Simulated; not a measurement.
# Pt2Bi2As2O10, r2SCAN: a self-consistent calculation at fixed positions

Program: an electronic-structure code (development build), plane waves with its own PAW datasets. The cell is a known structure type with other elements put in, then strained and with its atoms displaced. It was generated, and needn't be a real material.

## Input

Lengths are in Å, energies in eV and positions fractional. Keys for the starting density, mixing and convergence are left out.

```yaml
crystal:
  lattice:
    - [6.821874, -0.105694, -0.031711]
    - [-2.605341, 6.678412, 0.008861]
    - [-0.494629, -1.965165, 5.070794]
  atoms:
    - { symbol: Pt, position: [0.389457, 0.732474, 0.816664] }
    - { symbol: Pt, position: [0.648471, 0.31986, 0.211329] }
    - { symbol: Bi, position: [0.252803, 0.969082, 0.416726] }
    - { symbol: Bi, position: [0.752732, 0.061339, 0.611752] }
    - { symbol: As, position: [0.190907, 0.359867, 0.157878] }
    - { symbol: As, position: [0.847325, 0.59756, 0.852454] }
    - { symbol: O, position: [0.459237, 0.036794, 0.782787] }
    - { symbol: O, position: [0.505983, 0.943578, 0.226626] }
    - { symbol: O, position: [0.218722, 0.625453, 0.358212] }
    - { symbol: O, position: [0.808919, 0.38944, 0.553964] }
    - { symbol: O, position: [0.223506, 0.408264, 0.832909] }
    - { symbol: O, position: [0.749565, 0.559599, 0.094464] }
    - { symbol: O, position: [0.880481, 0.181249, 0.05978] }
    - { symbol: O, position: [0.051541, 0.781091, 0.936276] }
    - { symbol: O, position: [0.349775, 0.285071, 0.240404] }
    - { symbol: O, position: [0.610222, 0.716769, 0.727111] }
kpoints:
  mp_grid: { grid: [3, 3, 4], shift: [0.5, 0.5, 0.0] }
magnetization:
  spin_polarized: false
scf:
  occupations: { method: fermi_dirac, width: 0.1306 }
  lower_state_search: "off"
hamiltonian:
  pseudopotentials: { kind: paw }
  xc: r2scan
basis:
  ecutwfc: 500
```

## Result

- Free energy: -65288.6247 eV per cell, -4080.5390 eV per atom (its zero depends on the PAW datasets)
- Energy extrapolated to zero smearing: -65288.4691 eV per cell
- Valence electrons: 156
- k-points at the start of the run: 19
- Spin: not polarised

Electrons near each atom are the smooth valence density's integral over a sphere (radii in Å: Pt 1.40, Bi 1.40, As 1.40, O 0.95). The spheres may overlap, only waves up to 11 Å⁻¹ are summed, and the values aren't ionic charges.

| Atom | Electrons |
|---|---|
| Pt 1 | 17.61 |
| Pt 2 | 17.38 |
| Bi 3 | 12.74 |
| Bi 4 | 12.66 |
| As 5 | 16.32 |
| As 6 | 17.56 |
| O 7 | 5.68 |
| O 8 | 5.65 |
| O 9 | 5.69 |
| O 10 | 5.83 |
| O 11 | 5.59 |
| O 12 | 5.98 |
| O 13 | 5.62 |
| O 14 | 6.23 |
| O 15 | 6.16 |
| O 16 | 5.91 |

Long-wave Fourier components of the smooth valence density, as its integral over the cell times exp(-iG·r), in electrons:

| h k l | d, Å | Re | Im |
|---|---|---|---|
| 0 1 0 | 6.184 | -10.5 | -2.96 |
| 1 0 0 | 6.148 | -14.3 | 0.74 |
| 1 -1 0 | 5.755 | -24.6 | -1.89 |
| 0 0 1 | 5.067 | 15.5 | -0.42 |
| 0 1 -1 | 4.885 | 14.2 | -1.13 |
| 1 0 -1 | 4.444 | 17.3 | 0.43 |
| 1 -1 1 | 4.058 | -7.12 | -4.35 |
| 1 1 0 | 3.651 | -3.09 | -8.46 |
| 1 1 -1 | 3.627 | -20.1 | 5.99 |
| 1 -1 -1 | 3.591 | 22.5 | 3.18 |
| 1 0 1 | 3.532 | -6.50 | 1.91 |
| 1 -2 0 | 3.406 | -14.9 | 11.5 |
| 2 -1 0 | 3.387 | 29.7 | -12.9 |
| 0 1 1 | 3.366 | -52.5 | 6.23 |

This state isn't known to be the ground state.
